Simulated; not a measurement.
# Cu8H8Cd, a composed functional: a self-consistent calculation at fixed positions

Program: an electronic-structure code (development build), plane waves with its own PAW datasets. The cell is a crystal's, with a point defect. It was generated, and needn't be a real material.

## Input

Lengths are in Å, energies in eV and positions fractional. Keys for the starting density, mixing and convergence are left out.

```yaml
crystal:
  lattice:
    - [1.455153, 2.626157, -4.881309]
    - [-3.068109, 5.291323, -0.02829]
    - [1.55591, 2.63223, 4.916194]
  atoms:
    - { symbol: Cu, position: [0.135912, 0.147182, 0.181867] }
    - { symbol: Cu, position: [0.184527, 0.685875, 0.157508] }
    - { symbol: Cu, position: [0.68079, 0.178137, 0.660093] }
    - { symbol: Cu, position: [0.606159, 0.677278, 0.597081] }
    - { symbol: Cu, position: [0.056652, 0.321522, 0.601105] }
    - { symbol: Cu, position: [0.074838, 0.805872, 0.587051] }
    - { symbol: Cu, position: [0.56394, 0.323273, 0.074123] }
    - { symbol: Cu, position: [0.56792, 0.852347, 0.005601] }
    - { symbol: H, position: [0.439598, 0.197573, 0.82593] }
    - { symbol: H, position: [0.455241, 0.672932, 0.805488] }
    - { symbol: H, position: [0.999486, 0.166597, 0.37047] }
    - { symbol: H, position: [0.994114, 0.654091, 0.392482] }
    - { symbol: H, position: [0.39452, 0.295072, 0.275782] }
    - { symbol: H, position: [0.403987, 0.822585, 0.276628] }
    - { symbol: H, position: [0.873023, 0.330977, 0.752679] }
    - { symbol: H, position: [0.91439, 0.801033, 0.798644] }
    - { symbol: Cd, position: [0.76409, 0.021383, 0.121272] }
kpoints:
  mp_grid: { grid: [4, 4, 4], shift: [0.5, 0.5, 0.5] }
magnetization:
  spin_polarized: false
scf:
  occupations: { method: fermi_dirac, width: 0.0142 }
  lower_state_search: "off"
hamiltonian:
  pseudopotentials: { kind: paw }
  xc: { exchange: r2scan, correlation: pbesol }
basis:
  ecutwfc: 500
```

## Result

- Free energy: -61474.5419 eV per cell, -3616.1495 eV per atom (its zero depends on the PAW datasets)
- Energy extrapolated to zero smearing: -61474.5407 eV per cell
- Valence electrons: 180
- k-points at the start of the run: 32
- Spin: not polarised

Electrons near each atom are the smooth valence density's integral over a sphere (radii in Å: Cu 1.40, H 0.66, Cd 1.40). The spheres may overlap, only waves up to 11 Å⁻¹ are summed, and the values aren't ionic charges.

| Atom | Electrons |
|---|---|
| Cu 1 | 18.65 |
| Cu 2 | 18.57 |
| Cu 3 | 18.66 |
| Cu 4 | 18.63 |
| Cu 5 | 18.60 |
| Cu 6 | 18.92 |
| Cu 7 | 20.55 |
| Cu 8 | 20.51 |
| H 9 | 0.78 |
| H 10 | 0.70 |
| H 11 | 0.70 |
| H 12 | 0.68 |
| H 13 | 0.66 |
| H 14 | 0.76 |
| H 15 | 0.73 |
| H 16 | 0.66 |
| Cd 17 | 22.18 |

Long-wave Fourier components of the smooth valence density, as its integral over the cell times exp(-iG·r), in electrons:

| h k l | d, Å | Re | Im |
|---|---|---|---|
| 0 1 0 | 5.291 | 21.6 | -1.30 |
| 1 0 -1 | 4.898 | -9.55 | 11.4 |
| 0 0 1 | 4.658 | 8.80 | -6.05 |
| 0 1 1 | 4.647 | 16.8 | -16.1 |
| 1 1 0 | 4.641 | 16.9 | 11.2 |
| 1 0 0 | 4.587 | -1.03 | 13.6 |
| 1 1 -1 | 3.626 | -8.71 | 25.3 |
| 1 -1 -1 | 3.564 | -4.95 | 15.2 |
| 1 1 1 | 3.030 | 8.77 | 9.95 |
| 1 2 0 | 2.927 | -2.54 | 10.2 |
| 0 1 -1 | 2.920 | 17.6 | 5.95 |
| 0 2 1 | 2.912 | 5.37 | -7.66 |
| 1 -1 0 | 2.886 | -7.42 | 19.9 |
| 1 0 -2 | 2.795 | -26.8 | 24.9 |

This state isn't known to be the ground state.
